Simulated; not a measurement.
# GeNH5, a composed functional: a self-consistent calculation at fixed positions

Program: an electronic-structure code (development build), plane waves with its own PAW datasets. The system is an isolated atom, molecule or cluster in a periodic box.

## Input

Lengths are in Å, energies in eV and positions fractional. Keys for the starting density, mixing and convergence are left out.

```yaml
crystal:
  lattice:
    - [10.373277, 0.0, 0.0]
    - [0.0, 10.474428, 0.0]
    - [0.0, 0.0, 10.81297]
  atoms:
    - { symbol: Ge, position: [0.522857795, 0.513185679, 0.521012394] }
    - { symbol: "N", position: [0.378547261, 0.446264287, 0.439572625] }
    - { symbol: H, position: [0.640018634, 0.420766211, 0.515404102] }
    - { symbol: H, position: [0.492786512, 0.536123831, 0.654656717] }
    - { symbol: H, position: [0.557452961, 0.643494952, 0.465457658] }
    - { symbol: H, position: [0.359981366, 0.356505048, 0.467433964] }
    - { symbol: H, position: [0.409980604, 0.43216968, 0.345343283] }
kpoints:
  mp_grid: { grid: [1, 1, 1], shift: [0, 0, 0] }
magnetization:
  spin_polarized: false
scf:
  occupations: { method: fermi_dirac }
hamiltonian:
  pseudopotentials: { kind: paw }
  xc:
    exchange: pbe
    correlation: pbe
    exx: [{ coeff: 0.204, omega: 0.797 }, { coeff: 0.136 }]
basis:
  ecutwfc: 420
```

## Result

- Free energy: -4759.0141 eV per cell, -679.8592 eV per atom (its zero depends on the PAW datasets)
- Valence electrons: 24
- k-points at the start of the run: 1
- Spin: not polarised

Electrons near each atom are the smooth valence density's integral over a sphere (radii in Å: Ge 1.40, N 1.02, H 0.66). The spheres may overlap, only waves up to 11 Å⁻¹ are summed, and the values aren't ionic charges.

| Atom | Electrons |
|---|---|
| Ge 1 | 13.71 |
| N 2 | 5.26 |
| H 3 | 0.69 |
| H 4 | 0.72 |
| H 5 | 0.69 |
| H 6 | 0.99 |
| H 7 | 0.86 |

Long-wave Fourier components of the smooth valence density, as its integral over the cell times exp(-iG·r), in electrons:

| h k l | d, Å | Re | Im |
|---|---|---|---|
| 0 0 1 | 10.813 | -21.9 | -0.31 |
| 0 1 0 | 10.474 | -21.9 | -1.04 |
| 1 0 0 | 10.373 | -20.6 | -1.67 |
| 0 1 1 | 7.523 | 18.9 | 0.88 |
| 0 1 -1 | 7.523 | 21.1 | 0.83 |
| 1 0 1 | 7.486 | 16.8 | 0.80 |
| 1 0 -1 | 7.486 | 20.8 | 1.54 |
| 1 1 0 | 7.370 | 17.2 | 1.56 |
| 1 -1 0 | 7.370 | 20.7 | 1.23 |
| 1 1 1 | 6.090 | -13.1 | 0.26 |
| 1 1 -1 | 6.090 | -18.4 | -2.31 |
| 1 -1 1 | 6.090 | -18.0 | -1.03 |
| 1 -1 -1 | 6.090 | -19.9 | -0.72 |
| 0 0 2 | 5.407 | 16.9 | 0.48 |

This state isn't known to be the ground state.
